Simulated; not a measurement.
# Fe3Sb4S4, PBE: a self-consistent calculation at fixed positions

Program: an electronic-structure code (development build), plane waves with its own PAW datasets. The cell is a crystal's, with a point defect. It was generated, and needn't be a real material.

## Input

Lengths are in Å, energies in eV and positions fractional. Keys for the starting density, mixing and convergence are left out.

```yaml
crystal:
  lattice:
    - [5.949958, -0.046149, -0.099772]
    - [-0.045459, 5.847114, -0.045822]
    - [2.148982, -0.060475, 5.535247]
  atoms:
    - { symbol: Fe, position: [0.274907, 0.527124, 0.206234] }
    - { symbol: Fe, position: [0.32396, 0.969883, 0.685267] }
    - { symbol: Fe, position: [0.668075, 0.458905, 0.795601] }
    - { symbol: Sb, position: [0.142374, 0.140559, 0.156607] }
    - { symbol: Sb, position: [0.819584, 0.669468, 0.34925] }
    - { symbol: Sb, position: [0.853861, 0.860386, 0.838315] }
    - { symbol: Sb, position: [0.149331, 0.310071, 0.624744] }
    - { symbol: S, position: [0.651043, 0.103346, 0.609075] }
    - { symbol: S, position: [0.373792, 0.594105, 0.825411] }
    - { symbol: S, position: [0.357135, 0.872774, 0.339354] }
    - { symbol: S, position: [0.647153, 0.359702, 0.159739] }
kpoints:
  mp_grid: { grid: [3, 3, 3], shift: [0.0, 0.0, 0.5] }
magnetization:
  spin_polarized: false
scf:
  occupations: { method: fermi_dirac }
  lower_state_search: "off"
hamiltonian:
  pseudopotentials: { kind: paw }
  xc: pbe
basis:
  ecutwfc: 420
```

## Result

- Free energy: -42987.0045 eV per cell, -3907.9095 eV per atom (its zero depends on the PAW datasets)
- Energy extrapolated to zero smearing: -42986.8672 eV per cell
- Valence electrons: 132
- k-points at the start of the run: 14
- Spin: not polarised

Electrons near each atom are the smooth valence density's integral over a sphere (radii in Å: Fe 1.40, Sb 1.40, S 1.32). The spheres may overlap, only waves up to 11 Å⁻¹ are summed, and the values aren't ionic charges.

| Atom | Electrons |
|---|---|
| Fe 1 | 16.24 |
| Fe 2 | 16.71 |
| Fe 3 | 16.56 |
| Sb 4 | 13.18 |
| Sb 5 | 13.09 |
| Sb 6 | 13.10 |
| Sb 7 | 13.24 |
| S 8 | 5.63 |
| S 9 | 5.96 |
| S 10 | 5.58 |
| S 11 | 5.41 |

Long-wave Fourier components of the smooth valence density, as its integral over the cell times exp(-iG·r), in electrons:

| h k l | d, Å | Re | Im |
|---|---|---|---|
| 0 1 0 | 5.846 | -8.60 | 0.25 |
| 1 0 0 | 5.583 | 0.53 | -12.6 |
| 0 0 1 | 5.570 | -1.83 | 11.2 |
| 1 0 1 | 4.876 | -12.5 | -4.74 |
| 0 1 -1 | 4.065 | -8.59 | -12.9 |
| 1 -1 0 | 4.056 | 21.4 | -8.54 |
| 1 1 0 | 4.019 | -8.15 | -12.5 |
| 0 1 1 | 4.001 | -2.04 | 12.4 |
| 1 -1 1 | 3.785 | 25.3 | -0.61 |
| 1 1 1 | 3.705 | 29.0 | 9.19 |
| 1 0 -1 | 3.398 | 12.0 | 12.3 |
| 1 1 -1 | 2.944 | 4.91 | 4.13 |
| 2 0 1 | 2.935 | 2.16 | -2.01 |
| 1 -1 -1 | 2.933 | -3.86 | 4.52 |

This state isn't known to be the ground state.
